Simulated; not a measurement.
# Pr3N4B2, a composed functional: a self-consistent calculation at fixed positions

Program: an electronic-structure code (development build), plane waves with its own PAW datasets. The cell is a known structure type with other elements put in, at an estimated volume. It was generated, and needn't be a real material.

## Input

Lengths are in Å, energies in eV and positions fractional. Keys for the starting density, mixing and convergence are left out.

```yaml
crystal:
  lattice:
    - [0.0, 6.301946, 0.0]
    - [3.557367, 0.0, 0.0]
    - [1.778683, 3.150973, -5.344581]
  atoms:
    - { symbol: Pr, position: [0.2944, 0.7944, 0.4112] }
    - { symbol: Pr, position: [0.7056, 0.2056, 0.5888] }
    - { symbol: "N", position: [0.6359, 0.3807, 0.2386] }
    - { symbol: "N", position: [0.1255, 0.3807, 0.2386] }
    - { symbol: "N", position: [0.3641, 0.6193, 0.7614] }
    - { symbol: "N", position: [0.8745, 0.6193, 0.7614] }
    - { symbol: Pr, position: [0.0, 0.0, 0.0] }
    - { symbol: B, position: [0.6416, 0.5, 0.0] }
    - { symbol: B, position: [0.3584, 0.5, 0.0] }
kpoints:
  mp_grid: { grid: [4, 5, 4], shift: [0.0, 0.0, 0.0] }
magnetization:
  spin_polarized: false
scf:
  occupations: { method: cold, width: 0.0507 }
  lower_state_search: standard
hamiltonian:
  pseudopotentials: { kind: paw }
  xc: { exchange: r2scan, correlation: pbe }
basis:
  ecutwfc: 500
```

## Result

- Free energy: -22706.1581 eV per cell, -2522.9065 eV per atom (its zero depends on the PAW datasets)
- Energy extrapolated to zero smearing: -22706.1574 eV per cell
- Valence electrons: 65
- k-points at the start of the run: 27
- Spin: not polarised

Electrons near each atom are the smooth valence density's integral over a sphere (radii in Å: Pr 1.40, N 1.02, B 1.15). The spheres may overlap, only waves up to 11 Å⁻¹ are summed, and the values aren't ionic charges.

| Atom | Electrons |
|---|---|
| Pr 1 | 10.45 |
| Pr 2 | 10.45 |
| N 3 | 5.08 |
| N 4 | 5.08 |
| N 5 | 5.08 |
| N 6 | 5.08 |
| Pr 7 | 10.41 |
| B 8 | 4.07 |
| B 9 | 4.07 |

Long-wave Fourier components of the smooth valence density, as its integral over the cell times exp(-iG·r), in electrons:

| h k l | d, Å | Re | Im |
|---|---|---|---|
| 1 0 0 | 5.429 | 1.83 | 0.00 |
| 1 0 1 | 5.429 | 1.83 | 0.00 |
| 0 0 1 | 5.345 | -0.83 | 0.00 |
| 0 1 0 | 3.375 | -4.26 | 0.00 |
| 0 1 1 | 3.375 | -4.26 | 0.00 |
| 2 0 1 | 3.151 | 3.01 | 0.00 |
| 1 0 2 | 3.102 | 12.3 | 0.00 |
| 1 0 -1 | 3.102 | 12.3 | 0.00 |
| 1 -1 0 | 3.098 | -4.54 | 0.00 |
| 1 1 1 | 3.098 | -4.54 | 0.00 |
| 2 0 0 | 2.714 | -4.34 | 0.00 |
| 2 0 2 | 2.714 | -4.34 | 0.00 |
| 1 1 0 | 2.680 | 14.0 | 0.00 |
| 1 1 2 | 2.680 | 14.0 | 0.00 |

This state isn't known to be the ground state.
